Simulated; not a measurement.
# O4Ni2Na2, PBE +U: a self-consistent calculation at fixed positions

Program: an electronic-structure code (development build), plane waves with its own PAW datasets. The cell matches entry 4124638 of the Crystallography Open Database, at 1.011 times its volume per atom.

## Input

Lengths are in Å, energies in eV and positions fractional. Keys for the starting density, mixing and convergence are left out.

```yaml
crystal:
  lattice:
    - [5.34958123, 0.0, 0.0]
    - [0.0, 2.870507, 0.0]
    - [1.96485201, 0.0, -5.25523589]
  atoms:
    - { symbol: O, position: [0.278, 0.0, 0.205] }
    - { symbol: O, position: [0.778, 0.5, 0.205] }
    - { symbol: O, position: [0.222, 0.5, 0.795] }
    - { symbol: O, position: [0.722, 0.0, 0.795] }
    - { symbol: Ni, position: [0.0, 0.0, 0.0] }
    - { symbol: Ni, position: [0.5, 0.5, 0.0] }
    - { symbol: Na, position: [0.0, 0.5, 0.5] }
    - { symbol: Na, position: [0.5, 0.0, 0.5] }
kpoints:
  mp_grid: { grid: [4, 6, 4], shift: [0.0, 0.5, 0.0] }
magnetization:
  spin_polarized: true
scf:
  occupations: { method: fermi_dirac }
hamiltonian:
  pseudopotentials: { kind: paw }
  xc: pbe
  hubbard:
    projectors: all-electron-ortho-atomic
    sites: [{ species: Ni, l: d, u_eff: 6.42 }]
basis:
  ecutwfc: 420
```

## Result

- Free energy: -16916.4704 eV per cell, -2114.5588 eV per atom (its zero depends on the PAW datasets)
- Energy extrapolated to zero smearing: -16916.4403 eV per cell
- Valence electrons: 78
- k-points at the start of the run: 30
- Spin: collinear
- Total spin moment of the cell: about 2.0 μB

Electrons near each atom are the smooth valence density's integral over a sphere (radii in Å: O 0.95, Ni 1.38, Na 1.40). The spheres may overlap, only waves up to 11 Å⁻¹ are summed, and the values aren't ionic charges. The spin moments are the program's own, from other spheres that don't overlap.

| Atom | Electrons | Spin moment, μB |
|---|---|---|
| O 1 | 5.64 | -0.16 |
| O 2 | 5.64 | -0.16 |
| O 3 | 5.64 | -0.16 |
| O 4 | 5.64 | -0.16 |
| Ni 5 | 18.00 | 1.29 |
| Ni 6 | 18.00 | 1.29 |
| Na 7 | 8.64 | 0.00 |
| Na 8 | 8.64 | 0.00 |

Long-wave Fourier components of the smooth valence density, as its integral over the cell times exp(-iG·r), in electrons:

| h k l | d, Å | Re | Im |
|---|---|---|---|
| 0 0 1 | 5.255 | 22.4 | 0.00 |
| 2 0 1 | 2.651 | 13.7 | 0.00 |
| 0 0 2 | 2.628 | 23.9 | 0.00 |
| 2 0 0 | 2.505 | 22.0 | 0.00 |
| 1 1 0 | 2.491 | 9.37 | 0.00 |
| 1 -1 0 | 2.491 | 9.37 | 0.00 |
| 1 1 1 | 2.420 | 21.0 | 0.00 |
| 1 -1 1 | 2.420 | 21.0 | 0.00 |
| 2 0 2 | 2.249 | 47.8 | 0.00 |
| 1 1 -1 | 2.113 | 44.6 | 0.00 |
| 1 -1 -1 | 2.113 | 44.6 | 0.00 |
| 2 0 -1 | 2.005 | 3.17 | 0.00 |
| 1 1 2 | 1.989 | 5.77 | 0.00 |
| 1 -1 2 | 1.989 | 5.77 | 0.00 |

This state isn't known to be the ground state.
